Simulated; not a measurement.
# O2NaMn, r2SCAN: a self-consistent calculation at fixed positions

Program: an electronic-structure code (development build), plane waves with its own PAW datasets. The cell matches entry 1527918 of the Crystallography Open Database, at 0.984 times its volume per atom.

## Input

Lengths are in Å, energies in eV and positions fractional. Keys for the starting density, mixing and convergence are left out.

```yaml
crystal:
  lattice:
    - [2.80021353, 1.42248858, 0.0]
    - [2.80021353, -1.42248858, 0.0]
    - [2.23345628, 0.0, -5.28732041]
  atoms:
    - { symbol: O, position: [0.278, 0.278, 0.205] }
    - { symbol: O, position: [0.722, 0.722, 0.795] }
    - { symbol: Na, position: [0.5, 0.5, 0.5] }
    - { symbol: Mn, position: [0.0, 0.0, 0.0] }
kpoints:
  mp_grid: { grid: [7, 7, 4], shift: [0.0, 0.0, 0.5] }
magnetization:
  spin_polarized: false
scf:
  occupations: { method: fermi_dirac }
  lower_state_search: "off"
hamiltonian:
  pseudopotentials: { kind: paw }
  xc: r2scan
basis:
  ecutwfc: 500
```

## Result

- Free energy: -6530.3933 eV per cell, -1632.5983 eV per atom (its zero depends on the PAW datasets)
- Energy extrapolated to zero smearing: -6530.3117 eV per cell
- Valence electrons: 36
- k-points at the start of the run: 56
- Spin: not polarised

Electrons near each atom are the smooth valence density's integral over a sphere (radii in Å: O 0.95, Na 1.40, Mn 1.40). The spheres may overlap, only waves up to 11 Å⁻¹ are summed, and the values aren't ionic charges.

| Atom | Electrons |
|---|---|
| O 1 | 5.70 |
| O 2 | 5.70 |
| Na 3 | 8.55 |
| Mn 4 | 15.04 |

Long-wave Fourier components of the smooth valence density, as its integral over the cell times exp(-iG·r), in electrons:

| h k l | d, Å | Re | Im |
|---|---|---|---|
| 0 0 1 | 5.287 | 8.14 | 0.00 |
| 1 1 1 | 2.784 | 3.94 | 0.00 |
| 0 0 2 | 2.644 | 8.79 | 0.00 |
| 1 1 0 | 2.579 | 8.01 | 0.00 |
| 0 1 0 | 2.491 | 1.60 | 0.00 |
| 1 0 0 | 2.491 | 1.60 | 0.00 |
| 0 1 1 | 2.437 | 7.42 | 0.00 |
| 1 0 1 | 2.437 | 7.42 | 0.00 |
| 1 1 2 | 2.362 | 21.9 | 0.00 |
| 0 1 -1 | 2.106 | 19.2 | 0.00 |
| 1 0 -1 | 2.106 | 19.2 | 0.00 |
| 1 1 -1 | 2.028 | -1.36 | 0.00 |
| 0 1 2 | 2.011 | -0.07 | 0.00 |
| 1 0 2 | 2.011 | -0.07 | 0.00 |

This state isn't known to be the ground state.
